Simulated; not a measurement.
# RuAu, PBE: a self-consistent calculation at fixed positions

Program: an electronic-structure code (development build), plane waves with its own PAW datasets. The cell is a known structure type with other elements put in, at an estimated volume. It was generated, and needn't be a real material.

## Input

Lengths are in Å, energies in eV and positions fractional. Keys for the starting density, mixing and convergence are left out.

```yaml
crystal:
  lattice:
    - [3.165064, 0.0, 0.0]
    - [0.0, 3.165064, 0.0]
    - [0.0, 0.0, 3.165064]
  atoms:
    - { symbol: Ru, position: [0.0, 0.0, 0.0] }
    - { symbol: Au, position: [0.5, 0.5, 0.5] }
kpoints:
  mp_grid: { grid: [6, 6, 6], shift: [0.0, 0.0, 0.0] }
magnetization:
  spin_polarized: false
scf:
  occupations: { method: fermi_dirac }
  lower_state_search: "off"
hamiltonian:
  pseudopotentials: { kind: paw }
  xc: pbe
basis:
  ecutwfc: 420
```

## Result

- Free energy: -19026.8405 eV per cell, -9513.4202 eV per atom (its zero depends on the PAW datasets)
- Energy extrapolated to zero smearing: -19026.7941 eV per cell
- Valence electrons: 35
- k-points at the start of the run: 20
- Spin: not polarised

Electrons near each atom are the smooth valence density's integral over a sphere (radii in Å: Ru 1.40, Au 1.40). The spheres may overlap, only waves up to 11 Å⁻¹ are summed, and the values aren't ionic charges.

| Atom | Electrons |
|---|---|
| Ru 1 | 15.00 |
| Au 2 | 18.04 |

Long-wave Fourier components of the smooth valence density, as its integral over the cell times exp(-iG·r), in electrons:

| h k l | d, Å | Re | Im |
|---|---|---|---|
| 0 0 1 | 3.165 | -2.14 | 0.00 |
| 0 1 0 | 3.165 | -2.14 | 0.00 |
| 1 0 0 | 3.165 | -2.14 | 0.00 |
| 0 1 1 | 2.238 | 15.2 | 0.00 |
| 0 1 -1 | 2.238 | 15.2 | 0.00 |
| 1 0 1 | 2.238 | 15.2 | 0.00 |
| 1 0 -1 | 2.238 | 15.2 | 0.00 |
| 1 1 0 | 2.238 | 15.2 | 0.00 |
| 1 -1 0 | 2.238 | 15.2 | 0.00 |
| 1 1 1 | 1.827 | -1.05 | 0.00 |
| 1 1 -1 | 1.827 | -1.05 | 0.00 |
| 1 -1 1 | 1.827 | -1.05 | 0.00 |
| 1 -1 -1 | 1.827 | -1.05 | 0.00 |
| 0 0 2 | 1.583 | 7.97 | 0.00 |

This state isn't known to be the ground state.
